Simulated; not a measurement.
# Se3Ga2Cd, RPBE: a self-consistent calculation at fixed positions

Program: an electronic-structure code (development build), plane waves with its own PAW datasets. The cell is a crystal's, with a point defect. It was generated, and needn't be a real material.

## Input

Lengths are in Å, energies in eV and positions fractional. Keys for the starting density, mixing and convergence are left out.

```yaml
crystal:
  lattice:
    - [-0.009219, 5.708571, 0.019996]
    - [5.683664, -0.009219, 0.017654]
    - [2.820731, 2.830996, -5.312707]
  atoms:
    - { symbol: Se, position: [0.636285, 0.118246, 0.263377] }
    - { symbol: Se, position: [0.861034, 0.894822, 0.735535] }
    - { symbol: Se, position: [0.14184, 0.625286, 0.230336] }
    - { symbol: Ga, position: [0.781764, 0.30254, 0.463207] }
    - { symbol: Ga, position: [0.510865, 0.498843, 0.999519] }
    - { symbol: Cd, position: [0.004423, 0.982154, 0.021415] }
kpoints:
  mp_grid: { grid: [4, 4, 4], shift: [0.0, 0.5, 0.5] }
magnetization:
  spin_polarized: false
scf:
  occupations: { method: fermi_dirac, width: 0.0213 }
  lower_state_search: "off"
hamiltonian:
  pseudopotentials: { kind: paw }
  xc: rpbe
basis:
  ecutwfc: 420
```

## Result

- Free energy: -32265.3674 eV per cell, -5377.5612 eV per atom (its zero depends on the PAW datasets)
- Energy extrapolated to zero smearing: -32265.3673 eV per cell
- Valence electrons: 94
- k-points at the start of the run: 32
- Spin: not polarised

Electrons near each atom are the smooth valence density's integral over a sphere (radii in Å: Se 1.40, Ga 1.40, Cd 1.40). The spheres may overlap, only waves up to 11 Å⁻¹ are summed, and the values aren't ionic charges.

| Atom | Electrons |
|---|---|
| Se 1 | 15.15 |
| Se 2 | 15.10 |
| Se 3 | 15.40 |
| Ga 4 | 12.18 |
| Ga 5 | 12.01 |
| Cd 6 | 18.96 |

Long-wave Fourier components of the smooth valence density, as its integral over the cell times exp(-iG·r), in electrons:

| h k l | d, Å | Re | Im |
|---|---|---|---|
| 0 0 1 | 5.331 | 16.6 | -18.6 |
| 1 0 0 | 5.047 | 16.6 | 21.4 |
| 0 1 0 | 5.029 | 13.5 | 0.25 |
| 1 0 1 | 5.018 | -3.70 | -7.05 |
| 0 1 1 | 5.003 | -4.03 | 21.9 |
| 1 -1 0 | 4.034 | 2.66 | 1.08 |
| 1 1 1 | 4.021 | 28.6 | -0.16 |
| 1 1 0 | 3.225 | 33.5 | 30.2 |
| 1 -1 -1 | 3.218 | 31.1 | -35.5 |
| 1 -1 1 | 3.216 | 30.2 | 32.4 |
| 1 1 2 | 3.196 | 33.3 | -37.3 |
| 1 0 -1 | 3.027 | 10.1 | -15.8 |
| 0 1 -1 | 3.022 | 12.8 | 3.60 |
| 1 0 2 | 3.008 | -6.93 | -7.05 |

This state isn't known to be the ground state.
